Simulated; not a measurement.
# Nb2Au2Si2, a composed functional: a self-consistent calculation at fixed positions

Program: an electronic-structure code (development build), plane waves with its own PAW datasets. The cell is a known structure type with other elements put in, then strained and with its atoms displaced. It was generated, and needn't be a real material.

## Input

Lengths are in Å, energies in eV and positions fractional. Keys for the starting density, mixing and convergence are left out.

```yaml
crystal:
  lattice:
    - [4.019176, -0.005599, -0.037803]
    - [-2.014437, 3.543497, 0.012788]
    - [-0.061057, -0.011402, 6.576545]
  atoms:
    - { symbol: Nb, position: [0.99707, 0.004348, 0.496861] }
    - { symbol: Au, position: [0.678298, 0.342537, 0.217876] }
    - { symbol: Au, position: [0.667281, 0.33378, 0.778687] }
    - { symbol: Nb, position: [0.996426, 0.999177, 0.006904] }
    - { symbol: Si, position: [0.345517, 0.666012, 0.299234] }
    - { symbol: Si, position: [0.328287, 0.660459, 0.700263] }
kpoints:
  mp_grid: { grid: [3, 3, 2], shift: [0, 0, 0] }
magnetization:
  spin_polarized: false
scf:
  occupations: { method: fermi_dirac }
hamiltonian:
  pseudopotentials: { kind: paw }
  xc:
    exchange: pbe
    correlation: pbe
    exx: [{ coeff: 0.351, omega: 1.051 }, { coeff: 0.03 }]
basis:
  ecutwfc: 420
```

## Result

The hybrid ran on the mesh above. Its free energy and density were then corrected to a 5×5×3 mesh, by adding the change that a PBE run showed between the two meshes.

- Free energy: -36687.7770 eV per cell, -6114.6295 eV per atom (its zero depends on the PAW datasets)
- Valence electrons: 72
- k-points at the start of the run: 10
- Spin: not polarised

Electrons near each atom are the smooth valence density's integral over a sphere (radii in Å: Nb 1.40, Au 1.40, Si 1.40). The spheres may overlap, only waves up to 11 Å⁻¹ are summed, and the values aren't ionic charges.

| Atom | Electrons |
|---|---|
| Nb 1 | 11.47 |
| Au 2 | 18.43 |
| Au 3 | 18.39 |
| Nb 4 | 11.31 |
| Si 5 | 3.97 |
| Si 6 | 3.93 |

Long-wave Fourier components of the smooth valence density, as its integral over the cell times exp(-iG·r), in electrons:

| h k l | d, Å | Re | Im |
|---|---|---|---|
| 0 0 1 | 6.576 | 4.54 | -0.64 |
| 0 1 0 | 3.541 | 0.33 | -20.0 |
| 1 -1 0 | 3.499 | 1.00 | -19.4 |
| 1 0 0 | 3.491 | 1.89 | 21.0 |
| 0 0 2 | 3.288 | -10.7 | -0.86 |
| 0 1 -1 | 3.122 | -2.49 | -4.35 |
| 0 1 1 | 3.113 | -1.66 | -4.26 |
| 1 -1 -1 | 3.108 | -2.24 | -4.40 |
| 1 0 -1 | 3.107 | -2.21 | 5.79 |
| 1 -1 1 | 3.071 | -1.84 | -5.16 |
| 1 0 1 | 3.061 | -1.37 | 3.55 |
| 1 0 -2 | 2.415 | 18.0 | -14.1 |
| 1 -1 -2 | 2.414 | 19.4 | 14.5 |
| 0 1 -2 | 2.413 | 19.6 | 13.8 |

This state isn't known to be the ground state.
